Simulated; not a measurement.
# RbAs4O6Br, PBE: a self-consistent calculation at fixed positions

Program: an electronic-structure code (development build), plane waves with its own PAW datasets. The cell is a slab in vacuum. It was generated, and needn't be a real material.

## Input

Lengths are in Å, energies in eV and positions fractional. Keys for the starting density, mixing and convergence are left out.

```yaml
crystal:
  lattice:
    - [5.348084, 0.0, 0.0]
    - [-0.211947, 9.20473, 0.0]
    - [0.0, 0.0, 16.035481]
  atoms:
    - { symbol: Rb, position: [0.405729, 0.513669, 0.229371] }
    - { symbol: As, position: [0.936972, 0.206942, 0.148364] }
    - { symbol: As, position: [0.417062, 0.201366, 0.049345] }
    - { symbol: As, position: [0.939077, 0.775943, 0.160346] }
    - { symbol: As, position: [0.413757, 0.768043, 0.045083] }
    - { symbol: O, position: [0.166324, 0.308635, 0.100611] }
    - { symbol: O, position: [0.937543, 0.289478, 0.23614] }
    - { symbol: O, position: [0.665177, 0.306654, 0.091199] }
    - { symbol: O, position: [0.678909, 0.676597, 0.099375] }
    - { symbol: O, position: [0.933718, 0.680082, 0.247943] }
    - { symbol: O, position: [0.192208, 0.683393, 0.098196] }
    - { symbol: Br, position: [0.459218, 0.995572, 0.237611] }
kpoints:
  mp_grid: { grid: [4, 2, 1], shift: [0.0, 0.0, 0.0] }
magnetization:
  spin_polarized: false
scf:
  occupations: { method: fermi_dirac }
  lower_state_search: "off"
hamiltonian:
  pseudopotentials: { kind: paw }
  xc: pbe
basis:
  ecutwfc: 420
```

## Result

- Free energy: -28875.1664 eV per cell, -2406.2639 eV per atom (its zero depends on the PAW datasets)
- Energy extrapolated to zero smearing: -28875.1253 eV per cell
- Valence electrons: 112
- k-points at the start of the run: 6
- Spin: not polarised

Electrons near each atom are the smooth valence density's integral over a sphere (radii in Å: Rb 1.40, As 1.40, O 0.95, Br 1.40). The spheres may overlap, only waves up to 11 Å⁻¹ are summed, and the values aren't ionic charges.

| Atom | Electrons |
|---|---|
| Rb 1 | 7.45 |
| As 2 | 15.77 |
| As 3 | 14.42 |
| As 4 | 15.05 |
| As 5 | 14.82 |
| O 6 | 5.78 |
| O 7 | 5.76 |
| O 8 | 5.68 |
| O 9 | 5.64 |
| O 10 | 5.69 |
| O 11 | 5.84 |
| Br 12 | 5.90 |

Long-wave Fourier components of the smooth valence density, as the integral over the cell of the density times exp(-iG·r), in electrons:

| h k l | d, Å | Re | Im |
|---|---|---|---|
| 0 0 1 | 16.035 | 66.2 | -74.0 |
| 0 1 0 | 9.205 | -2.77 | 0.98 |
| 0 0 2 | 8.018 | -4.64 | -67.3 |
| 0 1 1 | 7.983 | 1.75 | 3.17 |
| 0 1 -1 | 7.983 | -0.38 | -4.69 |
| 0 1 2 | 6.046 | 2.99 | -0.89 |
| 0 1 -2 | 6.046 | 6.01 | -3.11 |
| 1 0 0 | 5.347 | 0.94 | -3.93 |
| 0 0 3 | 5.345 | -19.8 | -24.5 |
| 1 0 1 | 5.072 | -5.25 | -19.7 |
| 1 0 -1 | 5.072 | -11.9 | 5.53 |
| 1 -1 0 | 4.670 | -3.32 | 1.38 |
| 0 1 3 | 4.622 | -1.80 | -1.27 |
| 0 1 -3 | 4.622 | 5.42 | 2.55 |

This state isn't known to be the ground state.
